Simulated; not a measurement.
# Co3SmB2, PBE with spin-orbit coupling: a self-consistent calculation at fixed positions

Program: an electronic-structure code (development build), plane waves with its own PAW datasets. The cell matches entry 1510623 of the Crystallography Open Database, at 0.962 times its volume per atom.

## Input

Lengths are in Å, energies in eV and positions fractional. Keys for the starting density, mixing and convergence are left out.

```yaml
crystal:
  lattice:
    - [5.0135983, 0.0, 0.0]
    - [-2.50679915, 4.3419005, 0.0]
    - [0.0, 0.0, 2.99197016]
  atoms:
    - { symbol: Co, position: [0.5, 0.0, 0.5], spin: 3, spin_axis: [1.0, 0.0, 0.0] }
    - { symbol: Co, position: [0.5, 0.5, 0.5], spin: 3, spin_axis: [1.0, 0.0, 0.0] }
    - { symbol: Co, position: [0.0, 0.5, 0.5], spin: 3, spin_axis: [1.0, 0.0, 0.0] }
    - { symbol: Sm, position: [0.0, 0.0, 0.0], spin: 5, spin_axis: [1.0, 0.0, 0.0] }
    - { symbol: B, position: [0.3333, 0.6667, 0.0] }
    - { symbol: B, position: [0.6666, 0.3333, 0.0] }
kpoints:
  mp_grid: { grid: [4, 4, 6], shift: [0.0, 0.0, 0.5] }
magnetization:
  noncollinear: true
  spin_orbit: true
scf:
  occupations: { method: fermi_dirac }
hamiltonian:
  pseudopotentials: { kind: paw_fr }
  xc: pbe
basis:
  ecutwfc: 420
```

## Result

- Free energy: -23946.3573 eV per cell, -3991.0596 eV per atom (its zero depends on the PAW datasets)
- Energy extrapolated to zero smearing: -23946.1899 eV per cell
- Valence electrons: 73
- k-points at the start of the run: 30
- Spin: spinor wavefunctions
- Total spin moment of the cell: about (4.7, 0.0, 0.0) μB

Electrons near each atom are the smooth valence density's integral over a sphere (radii in Å: Co 1.39, Sm 1.40, B 1.15). The spheres may overlap, only waves up to 11 Å⁻¹ are summed, and the values aren't ionic charges. The spin moments are the program's own, under a smooth weight round each atom that overlaps its neighbours', so an atom can show some of a neighbour's spin and they needn't add up to the total.

| Atom | Electrons | Spin moment (x, y, z), μB |
|---|---|---|
| Co 1 | 17.42 | -0.24, 0.00, 0.00 |
| Co 2 | 17.42 | -0.23, -0.01, 0.00 |
| Co 3 | 17.42 | -0.23, 0.01, 0.00 |
| Sm 4 | 13.87 | 5.00, 0.00, 0.00 |
| B 5 | 3.05 | -0.02, 0.00, 0.00 |
| B 6 | 3.05 | -0.02, 0.00, 0.00 |

Long-wave Fourier components of the smooth valence density, as its integral over the cell times exp(-iG·r), in electrons:

| h k l | d, Å | Re | Im |
|---|---|---|---|
| 1 0 0 | 4.342 | -5.07 | 0.00 |
| 1 -1 0 | 4.342 | -5.07 | 0.00 |
| 0 1 0 | 4.342 | -5.07 | 0.00 |
| 0 0 1 | 2.992 | -26.3 | 0.00 |
| 2 -1 0 | 2.507 | -2.39 | 0.00 |
| 1 1 0 | 2.507 | -2.39 | 0.00 |
| 1 -2 0 | 2.507 | -2.39 | 0.00 |
| 1 0 1 | 2.464 | 17.2 | 0.00 |
| 1 0 -1 | 2.464 | 17.2 | 0.00 |
| 1 -1 1 | 2.464 | 17.2 | 0.00 |
| 1 -1 -1 | 2.464 | 17.2 | 0.00 |
| 0 1 1 | 2.464 | 17.2 | 0.00 |
| 0 1 -1 | 2.464 | 17.2 | 0.00 |
| 2 0 0 | 2.171 | 35.7 | 0.00 |

This state isn't known to be the ground state. An open f shell has many self-consistent states, and a run often ends in a higher one.
